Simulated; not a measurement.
# O7Al4Ca2, r2SCAN: a self-consistent calculation at fixed positions

Program: an electronic-structure code (development build), plane waves with its own PAW datasets. The cell is a crystal's, with a point defect. It was generated, and needn't be a real material.

## Input

Lengths are in Å, energies in eV and positions fractional. Keys for the starting density, mixing and convergence are left out.

```yaml
crystal:
  lattice:
    - [5.799005, -0.059022, -0.009358]
    - [-0.039972, 3.900554, -0.046777]
    - [-1.46228, -0.071236, 7.059017]
  atoms:
    - { symbol: O, position: [0.619862, 0.264349, 0.087415] }
    - { symbol: O, position: [0.120913, 0.243616, 0.073737] }
    - { symbol: O, position: [0.856486, 0.740599, 0.931615] }
    - { symbol: Al, position: [0.346729, 0.235616, 0.909057] }
    - { symbol: Al, position: [0.676812, 0.726661, 0.124189] }
    - { symbol: Ca, position: [0.763532, 0.236095, 0.428495] }
    - { symbol: Ca, position: [0.260313, 0.712208, 0.563316] }
    - { symbol: O, position: [0.552169, 0.235481, 0.670821] }
    - { symbol: O, position: [0.472941, 0.733429, 0.307141] }
    - { symbol: O, position: [0.039868, 0.237511, 0.714488] }
    - { symbol: O, position: [0.952171, 0.741323, 0.334406] }
    - { symbol: Al, position: [0.862233, 0.242894, 0.888363] }
    - { symbol: Al, position: [0.161737, 0.739471, 0.141259] }
kpoints:
  mp_grid: { grid: [3, 5, 3], shift: [0.0, 0.0, 0.0] }
magnetization:
  spin_polarized: false
scf:
  occupations: { method: fermi_dirac }
  lower_state_search: "off"
hamiltonian:
  pseudopotentials: { kind: paw }
  xc: r2scan
total_charge: -1
basis:
  ecutwfc: 500
```

## Result

- Free energy: -9792.3767 eV per cell, -753.2597 eV per atom (its zero depends on the PAW datasets)
- Energy extrapolated to zero smearing: -9792.3217 eV per cell
- Valence electrons: 75
- k-points at the start of the run: 23
- Spin: not polarised

Electrons near each atom are the smooth valence density's integral over a sphere (radii in Å: O 0.95, Al 1.40, Ca 1.40). The spheres may overlap, only waves up to 11 Å⁻¹ are summed, and the values aren't ionic charges.

| Atom | Electrons |
|---|---|
| O 1 | 5.90 |
| O 2 | 5.92 |
| O 3 | 5.86 |
| Al 4 | 2.91 |
| Al 5 | 3.39 |
| Ca 6 | 8.66 |
| Ca 7 | 8.61 |
| O 8 | 5.66 |
| O 9 | 5.77 |
| O 10 | 5.82 |
| O 11 | 5.81 |
| Al 12 | 3.68 |
| Al 13 | 2.81 |

Long-wave Fourier components of the smooth valence density, as its integral over the cell times exp(-iG·r), in electrons:

| h k l | d, Å | Re | Im |
|---|---|---|---|
| 0 0 1 | 7.055 | -3.20 | -3.73 |
| 1 0 0 | 5.675 | 3.65 | 5.28 |
| 1 0 -1 | 4.944 | -1.36 | 0.28 |
| 1 0 1 | 4.037 | 7.93 | 4.82 |
| 0 1 0 | 3.899 | -1.60 | -5.21 |
| 0 0 2 | 3.528 | 3.83 | -2.76 |
| 0 1 -1 | 3.448 | -7.56 | -5.65 |
| 0 1 1 | 3.378 | 8.10 | -3.85 |
| 1 0 -2 | 3.316 | 13.3 | -4.53 |
| 1 -1 0 | 3.252 | -7.22 | -0.39 |
| 1 1 0 | 3.177 | 8.30 | 2.85 |
| 1 -1 -1 | 3.069 | 13.7 | -4.55 |
| 1 1 -1 | 3.054 | -12.3 | 0.92 |
| 1 -1 1 | 2.850 | 13.5 | -2.76 |

This state isn't known to be the ground state.
